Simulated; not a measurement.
# Sr4Pd4Al2, revPBE with spin-orbit coupling: a self-consistent calculation at fixed positions

Program: an electronic-structure code (development build), plane waves with its own PAW datasets. The cell is strained, with displaced atoms. It was generated, and needn't be a real material.

## Input

Lengths are in Å, energies in eV and positions fractional. Keys for the starting density, mixing and convergence are left out.

```yaml
crystal:
  lattice:
    - [-5.379235, -0.031081, 3.051071]
    - [5.350524, -0.067786, 3.001598]
    - [-0.041815, 7.874748, 2.89888]
  atoms:
    - { symbol: Sr, position: [0.302659, 0.661385, 0.112744] }
    - { symbol: Sr, position: [0.737458, 0.373071, 0.914669] }
    - { symbol: Sr, position: [0.404243, 0.569823, 0.589719] }
    - { symbol: Sr, position: [0.165844, 0.9943, 0.408702] }
    - { symbol: Pd, position: [0.726823, 0.064114, 0.255187] }
    - { symbol: Pd, position: [0.333157, 0.016873, 0.732339] }
    - { symbol: Pd, position: [0.815885, 0.991408, 0.742471] }
    - { symbol: Pd, position: [0.726709, 0.556778, 0.247853] }
    - { symbol: Al, position: [0.981394, 0.004398, 0.003579] }
    - { symbol: Al, position: [0.761348, 0.249928, 0.494738] }
kpoints:
  mp_grid: { grid: [4, 4, 3], shift: [0.5, 0.0, 0.5] }
magnetization:
  noncollinear: true
  spin_orbit: true
scf:
  occupations: { method: cold, width: 0.0511 }
hamiltonian:
  pseudopotentials: { kind: paw_fr }
  xc: revpbe
basis:
  ecutwfc: 420
```

## Result

- Free energy: -43205.7262 eV per cell, -4320.5726 eV per atom (its zero depends on the PAW datasets)
- Energy extrapolated to zero smearing: -43205.7268 eV per cell
- Valence electrons: 118
- k-points at the start of the run: 24
- Spin: spinor wavefunctions, with every site's spin moment under 0.01 μB

Electrons near each atom are the smooth valence density's integral over a sphere (radii in Å: Sr 1.40, Pd 1.40, Al 1.40). The spheres may overlap, only waves up to 11 Å⁻¹ are summed, and the values aren't ionic charges.

| Atom | Electrons |
|---|---|
| Sr 1 | 8.04 |
| Sr 2 | 8.05 |
| Sr 3 | 8.05 |
| Sr 4 | 8.06 |
| Pd 5 | 17.32 |
| Pd 6 | 17.24 |
| Pd 7 | 17.26 |
| Pd 8 | 17.24 |
| Al 9 | 2.02 |
| Al 10 | 2.16 |

Long-wave Fourier components of the smooth valence density, as its integral over the cell times exp(-iG·r), in electrons:

| h k l | d, Å | Re | Im |
|---|---|---|---|
| 0 0 1 | 7.921 | -3.57 | -1.52 |
| 1 -1 0 | 5.365 | -2.20 | -0.28 |
| 1 0 0 | 5.057 | -9.38 | 23.2 |
| 0 1 0 | 5.030 | 24.0 | 1.01 |
| 1 0 1 | 4.982 | 22.2 | 7.73 |
| 0 1 1 | 4.936 | -3.90 | 22.7 |
| 1 -1 1 | 4.457 | -9.25 | 1.96 |
| 1 -1 -1 | 4.427 | -8.39 | -1.80 |
| 0 0 2 | 3.960 | -44.0 | -4.47 |
| 1 0 -1 | 3.785 | -17.5 | 7.96 |
| 0 1 -1 | 3.783 | -12.2 | -21.9 |
| 1 0 2 | 3.692 | -5.97 | -18.7 |
| 0 1 2 | 3.665 | -16.7 | 6.36 |
| 1 -1 2 | 3.197 | 12.3 | -0.65 |

This state isn't known to be the ground state.
